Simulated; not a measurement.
# Sm3Ge4Li4, PBE: a self-consistent calculation at fixed positions

Program: an electronic-structure code (development build), plane waves with its own PAW datasets. The cell is strained, with displaced atoms. It was generated, and needn't be a real material.

## Input

Lengths are in Å, energies in eV and positions fractional. Keys for the starting density, mixing and convergence are left out.

```yaml
crystal:
  lattice:
    - [-0.157652, 6.783566, -0.186789]
    - [4.306568, -0.101671, 0.06411]
    - [1.96794, 3.541096, -7.17356]
  atoms:
    - { symbol: Sm, position: [0.032908, 0.973256, 0.983345] }
    - { symbol: Sm, position: [0.379451, 0.866024, 0.261459] }
    - { symbol: Sm, position: [0.643076, 0.179924, 0.719105] }
    - { symbol: Ge, position: [0.683581, 0.556807, 0.0164] }
    - { symbol: Ge, position: [0.332384, 0.497739, 0.997088] }
    - { symbol: Ge, position: [0.225412, 0.205238, 0.562902] }
    - { symbol: Ge, position: [0.786154, 0.75997, 0.450513] }
    - { symbol: Li, position: [0.600114, 0.341292, 0.340384] }
    - { symbol: Li, position: [0.030237, 0.380561, 0.330967] }
    - { symbol: Li, position: [0.338094, 0.662428, 0.649808] }
    - { symbol: Li, position: [0.991423, 0.634428, 0.651601] }
kpoints:
  mp_grid: { grid: [3, 4, 3], shift: [0.5, 0.5, 0.0] }
magnetization:
  spin_polarized: false
scf:
  occupations: { method: fermi_dirac }
  lower_state_search: "off"
hamiltonian:
  pseudopotentials: { kind: paw }
  xc: pbe
basis:
  ecutwfc: 420
```

## Result

- Free energy: -42724.1624 eV per cell, -3884.0148 eV per atom (its zero depends on the PAW datasets)
- Energy extrapolated to zero smearing: -42722.9864 eV per cell
- Valence electrons: 116
- k-points at the start of the run: 18
- Spin: not polarised

Electrons near each atom are the smooth valence density's integral over a sphere (radii in Å: Sm 1.40, Ge 1.40, Li 1.40). The spheres may overlap, only waves up to 11 Å⁻¹ are summed, and the values aren't ionic charges.

| Atom | Electrons |
|---|---|
| Sm 1 | 13.70 |
| Sm 2 | 13.78 |
| Sm 3 | 13.74 |
| Ge 4 | 13.12 |
| Ge 5 | 13.11 |
| Ge 6 | 13.09 |
| Ge 7 | 13.01 |
| Li 8 | 3.12 |
| Li 9 | 3.03 |
| Li 10 | 3.06 |
| Li 11 | 3.10 |

Long-wave Fourier components of the smooth valence density, as its integral over the cell times exp(-iG·r), in electrons:

| h k l | d, Å | Re | Im |
|---|---|---|---|
| 0 0 1 | 7.102 | 5.82 | 0.92 |
| 1 0 1 | 6.245 | -8.06 | 0.60 |
| 1 0 0 | 5.986 | -9.84 | -2.10 |
| 0 1 0 | 4.149 | -0.44 | 4.52 |
| 0 1 1 | 4.085 | 7.20 | 6.54 |
| 1 0 2 | 3.983 | 7.54 | 2.80 |
| 1 0 -1 | 3.784 | 1.95 | -5.42 |
| 1 -1 0 | 3.708 | 20.2 | -7.06 |
| 1 1 1 | 3.558 | 14.0 | 2.85 |
| 0 0 2 | 3.551 | 24.5 | -3.77 |
| 2 0 1 | 3.385 | 30.0 | -6.01 |
| 1 -1 1 | 3.362 | 8.40 | 2.32 |
| 0 1 -1 | 3.229 | -29.1 | 4.51 |
| 1 -1 -1 | 3.217 | 4.31 | 0.59 |

This state isn't known to be the ground state.
